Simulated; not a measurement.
# MoAg4Sb2, PBEsol: a self-consistent calculation at fixed positions

Program: an electronic-structure code (development build), plane waves with its own PAW datasets. The cell is a known structure type with other elements put in, at an estimated volume. It was generated, and needn't be a real material.

## Input

Lengths are in Å, energies in eV and positions fractional. Keys for the starting density, mixing and convergence are left out.

```yaml
crystal:
  lattice:
    - [2.255385, 3.906435, 0.0]
    - [-2.255385, 3.906435, 0.0]
    - [0.0, -2.60429, 7.85837]
  atoms:
    - { symbol: Mo, position: [0.0, 0.0, 0.0] }
    - { symbol: Ag, position: [0.14196, 0.14196, 0.42588] }
    - { symbol: Ag, position: [0.85804, 0.85804, 0.57412] }
    - { symbol: Ag, position: [0.43411, 0.43411, 0.30233] }
    - { symbol: Ag, position: [0.56589, 0.56589, 0.69767] }
    - { symbol: Sb, position: [0.25634, 0.25634, 0.76902] }
    - { symbol: Sb, position: [0.74366, 0.74366, 0.23098] }
kpoints:
  mp_grid: { grid: [5, 5, 3], shift: [0.5, 0.5, 0.5] }
magnetization:
  spin_polarized: false
scf:
  occupations: { method: methfessel_paxton, width: 0.04 }
  lower_state_search: "off"
hamiltonian:
  pseudopotentials: { kind: paw }
  xc: pbesol
basis:
  ecutwfc: 420
```

## Result

- Free energy: -47798.5296 eV per cell, -6828.3614 eV per atom (its zero depends on the PAW datasets)
- Energy extrapolated to zero smearing: -47798.5292 eV per cell
- Valence electrons: 120
- k-points at the start of the run: 24
- Spin: not polarised

Electrons near each atom are the smooth valence density's integral over a sphere (radii in Å: Mo 1.40, Ag 1.40, Sb 1.40). The spheres may overlap, only waves up to 11 Å⁻¹ are summed, and the values aren't ionic charges.

| Atom | Electrons |
|---|---|
| Mo 1 | 12.19 |
| Ag 2 | 18.22 |
| Ag 3 | 18.22 |
| Ag 4 | 18.25 |
| Ag 5 | 18.25 |
| Sb 6 | 13.23 |
| Sb 7 | 13.23 |

Long-wave Fourier components of the smooth valence density, as its integral over the cell times exp(-iG·r), in electrons:

| h k l | d, Å | Re | Im |
|---|---|---|---|
| 0 0 1 | 7.858 | -27.2 | 0.00 |
| 0 0 2 | 3.929 | -16.8 | 0.00 |
| 0 1 0 | 3.854 | 0.22 | 0.00 |
| 1 0 0 | 3.854 | 0.22 | 0.00 |
| 1 1 -1 | 3.854 | 0.22 | 0.00 |
| 0 1 -1 | 3.708 | 1.98 | 0.00 |
| 1 0 -1 | 3.708 | 1.98 | 0.00 |
| 1 1 0 | 3.708 | 1.98 | 0.00 |
| 0 1 1 | 3.256 | 0.38 | 0.00 |
| 1 0 1 | 3.256 | 0.38 | 0.00 |
| 1 1 -2 | 3.256 | 0.38 | 0.00 |
| 0 1 -2 | 3.008 | 9.94 | 0.00 |
| 1 0 -2 | 3.008 | 9.94 | 0.00 |
| 1 1 1 | 3.008 | 9.93 | 0.00 |

This state isn't known to be the ground state.
